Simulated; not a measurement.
# Rh3LuB, PBE: a self-consistent calculation at fixed positions

Program: an electronic-structure code (development build), plane waves with its own PAW datasets. The cell matches entry 1511231 of the Crystallography Open Database, at 1.021 times its volume per atom.

## Input

Lengths are in Å, energies in eV and positions fractional. Keys for the starting density, mixing and convergence are left out.

```yaml
crystal:
  lattice:
    - [4.148296, 0.0, 0.0]
    - [0.0, 4.148296, 0.0]
    - [0.0, 0.0, 4.148296]
  atoms:
    - { symbol: Rh, position: [0.0, 0.5, 0.5] }
    - { symbol: Rh, position: [0.5, 0.0, 0.5] }
    - { symbol: Rh, position: [0.5, 0.5, 0.0] }
    - { symbol: Lu, position: [0.0, 0.0, 0.0] }
    - { symbol: B, position: [0.5, 0.5, 0.5] }
kpoints:
  mp_grid: { grid: [4, 4, 4], shift: [0.0, 0.0, 0.0] }
magnetization:
  spin_polarized: false
scf:
  occupations: { method: fermi_dirac, width: 0.0127 }
  lower_state_search: "off"
hamiltonian:
  pseudopotentials: { kind: paw }
  xc: pbe
basis:
  ecutwfc: 420
```

## Result

- Free energy: -34100.9798 eV per cell, -6820.1960 eV per atom (its zero depends on the PAW datasets)
- Energy extrapolated to zero smearing: -34100.9785 eV per cell
- Valence electrons: 79
- k-points at the start of the run: 10
- Spin: not polarised

Electrons near each atom are the smooth valence density's integral over a sphere (radii in Å: Rh 1.40, Lu 1.40, B 1.15). The spheres may overlap, only waves up to 11 Å⁻¹ are summed, and the values aren't ionic charges.

| Atom | Electrons |
|---|---|
| Rh 1 | 16.53 |
| Rh 2 | 16.53 |
| Rh 3 | 16.53 |
| Lu 4 | 22.98 |
| B 5 | 3.52 |

Long-wave Fourier components of the smooth valence density, as its integral over the cell times exp(-iG·r), in electrons:

| h k l | d, Å | Re | Im |
|---|---|---|---|
| 0 0 1 | 4.148 | 4.89 | 0.00 |
| 0 1 0 | 4.148 | 4.89 | 0.00 |
| 1 0 0 | 4.148 | 4.89 | 0.00 |
| 0 1 1 | 2.933 | 7.73 | 0.00 |
| 0 1 -1 | 2.933 | 7.73 | 0.00 |
| 1 0 1 | 2.933 | 7.73 | 0.00 |
| 1 0 -1 | 2.933 | 7.73 | 0.00 |
| 1 1 0 | 2.933 | 7.73 | 0.00 |
| 1 -1 0 | 2.933 | 7.73 | 0.00 |
| 1 1 1 | 2.395 | 39.4 | 0.00 |
| 1 1 -1 | 2.395 | 39.4 | 0.00 |
| 1 -1 1 | 2.395 | 39.4 | 0.00 |
| 1 -1 -1 | 2.395 | 39.4 | 0.00 |
| 0 0 2 | 2.074 | 34.6 | 0.00 |

This state isn't known to be the ground state.
